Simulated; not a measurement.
# Cu2P2Li4As, r2SCAN: a self-consistent calculation at fixed positions

Program: an electronic-structure code (development build), plane waves with its own PAW datasets. The cell is a crystal's, with a point defect. It was generated, and needn't be a real material.

## Input

Lengths are in Å, energies in eV and positions fractional. Keys for the starting density, mixing and convergence are left out.

```yaml
crystal:
  lattice:
    - [4.276754, -0.002101, 0.056276]
    - [-2.140197, 3.637699, -0.097097]
    - [0.107164, -0.151629, 8.309152]
  atoms:
    - { symbol: Cu, position: [0.997646, 0.012732, 0.247911] }
    - { symbol: Cu, position: [0.012286, 0.007556, 0.756424] }
    - { symbol: P, position: [0.663577, 0.33865, 0.243384] }
    - { symbol: P, position: [0.332623, 0.672573, 0.743979] }
    - { symbol: Li, position: [0.654864, 0.334593, 0.577337] }
    - { symbol: Li, position: [0.341166, 0.675454, 0.084254] }
    - { symbol: Li, position: [0.678492, 0.34125, 0.912526] }
    - { symbol: Li, position: [0.337839, 0.664852, 0.41473] }
    - { symbol: As, position: [0.004442, 0.116222, 0.020011] }
kpoints:
  mp_grid: { grid: [5, 5, 2], shift: [0.5, 0.5, 0.0] }
magnetization:
  spin_polarized: false
scf:
  occupations: { method: fermi_dirac, width: 0.1124 }
  lower_state_search: "off"
hamiltonian:
  pseudopotentials: { kind: paw }
  xc: r2scan
total_charge: 2
basis:
  ecutwfc: 500
```

## Result

- Free energy: -20482.6717 eV per cell, -2275.8524 eV per atom (its zero depends on the PAW datasets)
- Energy extrapolated to zero smearing: -20482.6011 eV per cell
- Valence electrons: 73
- k-points at the start of the run: 26
- Spin: not polarised

Electrons near each atom are the smooth valence density's integral over a sphere (radii in Å: Cu 1.40, P 1.39, Li 1.40, As 1.40). The spheres may overlap, only waves up to 11 Å⁻¹ are summed, and the values aren't ionic charges.

| Atom | Electrons |
|---|---|
| Cu 1 | 19.03 |
| Cu 2 | 18.62 |
| P 3 | 4.30 |
| P 4 | 4.25 |
| Li 5 | 2.48 |
| Li 6 | 3.14 |
| Li 7 | 2.91 |
| Li 8 | 2.51 |
| As 9 | 14.58 |

Long-wave Fourier components of the smooth valence density, as its integral over the cell times exp(-iG·r), in electrons:

| h k l | d, Å | Re | Im |
|---|---|---|---|
| 0 0 1 | 8.303 | 14.9 | -1.82 |
| 0 0 2 | 4.151 | -22.5 | -2.42 |
| 1 -1 0 | 3.686 | 33.6 | 8.21 |
| 1 0 0 | 3.685 | 35.9 | -1.26 |
| 0 1 0 | 3.635 | 33.0 | -9.27 |
| 1 -1 1 | 3.422 | 11.2 | 5.80 |
| 0 1 -1 | 3.376 | 10.6 | -6.27 |
| 1 0 1 | 3.373 | 13.5 | -1.37 |
| 1 0 -1 | 3.364 | 9.94 | 1.15 |
| 1 -1 -1 | 3.318 | 6.24 | 7.94 |
| 0 1 1 | 3.285 | 7.04 | -7.96 |
| 1 -1 2 | 2.815 | -19.6 | 3.95 |
| 0 1 -2 | 2.787 | -20.0 | -3.37 |
| 0 0 3 | 2.768 | 6.24 | -3.40 |

This state isn't known to be the ground state.
